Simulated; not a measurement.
# PbCsIn3, r2SCAN: a self-consistent calculation at fixed positions

Program: an electronic-structure code (development build), plane waves with its own PAW datasets. The cell is a known structure type with other elements put in, at an estimated volume. It was generated, and needn't be a real material.

## Input

Lengths are in Å, energies in eV and positions fractional. Keys for the starting density, mixing and convergence are left out.

```yaml
crystal:
  lattice:
    - [5.431011, 0.0, 0.0]
    - [0.0, 5.431011, 0.0]
    - [0.0, 0.0, 5.431011]
  atoms:
    - { symbol: Pb, position: [0.5, 0.5, 0.5] }
    - { symbol: Cs, position: [0.0, 0.0, 0.0] }
    - { symbol: In, position: [0.0, 0.5, 0.5] }
    - { symbol: In, position: [0.5, 0.0, 0.5] }
    - { symbol: In, position: [0.5, 0.5, 0.0] }
kpoints:
  mp_grid: { grid: [4, 4, 4], shift: [0.5, 0.5, 0.5] }
magnetization:
  spin_polarized: false
scf:
  occupations: { method: fermi_dirac }
  lower_state_search: "off"
hamiltonian:
  pseudopotentials: { kind: paw }
  xc: r2scan
basis:
  ecutwfc: 500
```

## Result

- Free energy: -34439.8805 eV per cell, -6887.9761 eV per atom (its zero depends on the PAW datasets)
- Energy extrapolated to zero smearing: -34439.7902 eV per cell
- Valence electrons: 62
- k-points at the start of the run: 4
- Spin: not polarised

Electrons near each atom are the smooth valence density's integral over a sphere (radii in Å: Pb 1.40, Cs 1.40, In 1.40). The spheres may overlap, only waves up to 11 Å⁻¹ are summed, and the values aren't ionic charges.

| Atom | Electrons |
|---|---|
| Pb 1 | 12.42 |
| Cs 2 | 6.72 |
| In 3 | 11.51 |
| In 4 | 11.51 |
| In 5 | 11.51 |

Long-wave Fourier components of the smooth valence density, as its integral over the cell times exp(-iG·r), in electrons:

| h k l | d, Å | Re | Im |
|---|---|---|---|
| 0 0 1 | 5.431 | -15.8 | 0.00 |
| 0 1 0 | 5.431 | -15.8 | 0.00 |
| 1 0 0 | 5.431 | -15.8 | 0.00 |
| 0 1 1 | 3.840 | 4.65 | 0.00 |
| 0 1 -1 | 3.840 | 4.65 | 0.00 |
| 1 0 1 | 3.840 | 4.65 | 0.00 |
| 1 0 -1 | 3.840 | 4.65 | 0.00 |
| 1 1 0 | 3.840 | 4.65 | 0.00 |
| 1 -1 0 | 3.840 | 4.65 | 0.00 |
| 1 1 1 | 3.136 | 18.8 | 0.00 |
| 1 1 -1 | 3.136 | 18.8 | 0.00 |
| 1 -1 1 | 3.136 | 18.8 | 0.00 |
| 1 -1 -1 | 3.136 | 18.8 | 0.00 |
| 0 0 2 | 2.716 | 29.7 | 0.00 |

This state isn't known to be the ground state.
